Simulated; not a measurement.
# SnMnRh2, a composed functional: a self-consistent calculation at fixed positions

Program: an electronic-structure code (development build), plane waves with its own PAW datasets. The cell is a known structure type with other elements put in, at an estimated volume. It was generated, and needn't be a real material.

## Input

Lengths are in Å, energies in eV and positions fractional. Keys for the starting density, mixing and convergence are left out.

```yaml
crystal:
  lattice:
    - [0.0, 3.06766731, 3.06766731]
    - [3.06766731, 0.0, 3.06766731]
    - [3.06766731, 3.06766731, 0.0]
  atoms:
    - { symbol: Sn, position: [0.5, 0.5, 0.5] }
    - { symbol: Mn, position: [0.0, 0.0, 0.0] }
    - { symbol: Rh, position: [0.25, 0.25, 0.25] }
    - { symbol: Rh, position: [0.75, 0.75, 0.75] }
kpoints:
  mp_grid: { grid: [5, 5, 5], shift: [0.0, 0.0, 0.0] }
magnetization:
  spin_polarized: false
scf:
  occupations: { method: fermi_dirac }
  lower_state_search: "off"
hamiltonian:
  pseudopotentials: { kind: paw }
  xc: { exchange: { slater: 0.84, pbe: 0.16 }, correlation: lda }
basis:
  ecutwfc: 420
```

## Result

- Free energy: -22379.2872 eV per cell, -5594.8218 eV per atom (its zero depends on the PAW datasets)
- Energy extrapolated to zero smearing: -22379.1082 eV per cell
- Valence electrons: 63
- k-points at the start of the run: 10
- Spin: not polarised

Electrons near each atom are the smooth valence density's integral over a sphere (radii in Å: Sn 1.40, Mn 1.40, Rh 1.40). The spheres may overlap, only waves up to 11 Å⁻¹ are summed, and the values aren't ionic charges.

| Atom | Electrons |
|---|---|
| Sn 1 | 12.66 |
| Mn 2 | 14.62 |
| Rh 3 | 16.49 |
| Rh 4 | 16.49 |

Long-wave Fourier components of the smooth valence density, as its integral over the cell times exp(-iG·r), in electrons:

| h k l | d, Å | Re | Im |
|---|---|---|---|
| 0 0 1 | 3.542 | 2.15 | 0.00 |
| 0 1 0 | 3.542 | 2.15 | 0.00 |
| 1 0 0 | 3.542 | 2.15 | 0.00 |
| 1 1 1 | 3.542 | 2.15 | 0.00 |
| 0 1 1 | 3.068 | -2.99 | 0.00 |
| 1 0 1 | 3.068 | -2.99 | 0.00 |
| 1 1 0 | 3.068 | -2.99 | 0.00 |
| 0 1 -1 | 2.169 | 28.9 | 0.00 |
| 1 0 -1 | 2.169 | 28.9 | 0.00 |
| 1 1 2 | 2.169 | 28.9 | 0.00 |
| 1 2 1 | 2.169 | 28.9 | 0.00 |
| 1 -1 0 | 2.169 | 28.9 | 0.00 |
| 2 1 1 | 2.169 | 28.9 | 0.00 |
| 0 1 2 | 1.850 | 2.21 | 0.00 |

This state isn't known to be the ground state.
